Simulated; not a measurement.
# SrCoO2, a composed functional: a self-consistent calculation at fixed positions

Program: an electronic-structure code (development build), plane waves with its own PAW datasets. The cell is a known structure type with other elements put in, at an estimated volume. It was generated, and needn't be a real material.

## Input

Lengths are in Å, energies in eV and positions fractional. Keys for the starting density, mixing and convergence are left out.

```yaml
crystal:
  lattice:
    - [3.998741, 0.0, 0.0]
    - [0.0, 3.998741, 0.0]
    - [0.0, 0.0, 3.481489]
  atoms:
    - { symbol: Sr, position: [0.5, 0.5, 0.5] }
    - { symbol: Co, position: [0.0, 0.0, 0.0] }
    - { symbol: O, position: [0.5, 0.0, 0.0] }
    - { symbol: O, position: [0.0, 0.5, 0.0] }
kpoints:
  mp_grid: { grid: [5, 5, 5], shift: [0.0, 0.0, 0.5] }
magnetization:
  spin_polarized: false
scf:
  occupations: { method: fermi_dirac }
  lower_state_search: "off"
hamiltonian:
  pseudopotentials: { kind: paw }
  xc:
    exchange: { pbe: { weight: 1.0, kappa: 0.92, mu: 0.2483 } }
    correlation: pbe
basis:
  ecutwfc: 420
```

## Result

- Free energy: -9843.5459 eV per cell, -2460.8865 eV per atom (its zero depends on the PAW datasets)
- Energy extrapolated to zero smearing: -9843.4490 eV per cell
- Valence electrons: 39
- k-points at the start of the run: 18
- Spin: not polarised

Electrons near each atom are the smooth valence density's integral over a sphere (radii in Å: Sr 1.40, Co 1.39, O 0.95). The spheres may overlap, only waves up to 11 Å⁻¹ are summed, and the values aren't ionic charges.

| Atom | Electrons |
|---|---|
| Sr 1 | 8.10 |
| Co 2 | 16.74 |
| O 3 | 5.64 |
| O 4 | 5.64 |

Long-wave Fourier components of the smooth valence density, as its integral over the cell times exp(-iG·r), in electrons:

| h k l | d, Å | Re | Im |
|---|---|---|---|
| 0 1 0 | 3.999 | 7.85 | 0.00 |
| 1 0 0 | 3.999 | 7.85 | 0.00 |
| 0 0 1 | 3.482 | 17.6 | 0.00 |
| 1 1 0 | 2.828 | 7.86 | 0.00 |
| 1 -1 0 | 2.828 | 7.86 | 0.00 |
| 0 1 1 | 2.626 | 15.5 | 0.00 |
| 0 1 -1 | 2.626 | 15.5 | 0.00 |
| 1 0 1 | 2.626 | 15.5 | 0.00 |
| 1 0 -1 | 2.626 | 15.5 | 0.00 |
| 1 1 1 | 2.195 | 0.67 | 0.00 |
| 1 1 -1 | 2.195 | 0.67 | 0.00 |
| 1 -1 1 | 2.195 | 0.67 | 0.00 |
| 1 -1 -1 | 2.195 | 0.67 | 0.00 |
| 0 2 0 | 1.999 | 18.0 | 0.00 |

This state isn't known to be the ground state.
